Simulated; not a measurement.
# Sr2As2Br2, r2SCAN: a self-consistent calculation at fixed positions

Program: an electronic-structure code (development build), plane waves with its own PAW datasets. The cell is a known structure type with other elements put in, at an estimated volume. It was generated, and needn't be a real material.

## Input

Lengths are in Å, energies in eV and positions fractional. Keys for the starting density, mixing and convergence are left out.

```yaml
crystal:
  lattice:
    - [4.704026, 0.0, 0.0]
    - [0.0, 4.704026, 0.0]
    - [0.0, 0.0, 7.655895]
  atoms:
    - { symbol: Sr, position: [0.0, 0.5, 0.175] }
    - { symbol: Sr, position: [0.5, 0.0, 0.825] }
    - { symbol: As, position: [0.0, 0.0, 0.0] }
    - { symbol: As, position: [0.5, 0.5, 0.0] }
    - { symbol: Br, position: [0.0, 0.5, 0.67] }
    - { symbol: Br, position: [0.5, 0.0, 0.33] }
kpoints:
  mp_grid: { grid: [4, 4, 3], shift: [0.0, 0.0, 0.5] }
magnetization:
  spin_polarized: false
scf:
  occupations: { method: fermi_dirac }
  lower_state_search: "off"
hamiltonian:
  pseudopotentials: { kind: paw }
  xc: r2scan
basis:
  ecutwfc: 500
```

## Result

- Free energy: -22428.0889 eV per cell, -3738.0148 eV per atom (its zero depends on the PAW datasets)
- Energy extrapolated to zero smearing: -22427.9970 eV per cell
- Valence electrons: 64
- k-points at the start of the run: 12
- Spin: not polarised

Electrons near each atom are the smooth valence density's integral over a sphere (radii in Å: Sr 1.40, As 1.40, Br 1.40). The spheres may overlap, only waves up to 11 Å⁻¹ are summed, and the values aren't ionic charges.

| Atom | Electrons |
|---|---|
| Sr 1 | 8.26 |
| Sr 2 | 8.26 |
| As 3 | 14.13 |
| As 4 | 14.13 |
| Br 5 | 6.04 |
| Br 6 | 6.04 |

Long-wave Fourier components of the smooth valence density, as its integral over the cell times exp(-iG·r), in electrons:

| h k l | d, Å | Re | Im |
|---|---|---|---|
| 0 0 1 | 7.656 | 29.8 | 0.00 |
| 0 1 1 | 4.008 | 0.00 | 3.27 |
| 0 1 -1 | 4.008 | 0.00 | -3.27 |
| 1 0 1 | 4.008 | 0.00 | -3.27 |
| 1 0 -1 | 4.008 | 0.00 | 3.27 |
| 0 0 2 | 3.828 | 11.9 | 0.00 |
| 1 1 0 | 3.326 | 4.32 | 0.00 |
| 1 -1 0 | 3.326 | 4.32 | 0.00 |
| 1 1 1 | 3.051 | 18.9 | 0.00 |
| 1 1 -1 | 3.051 | 18.9 | 0.00 |
| 1 -1 1 | 3.051 | 18.9 | 0.00 |
| 1 -1 -1 | 3.051 | 18.9 | 0.00 |
| 0 1 2 | 2.969 | 0.00 | 12.3 |
| 0 1 -2 | 2.969 | 0.00 | -12.3 |

This state isn't known to be the ground state.
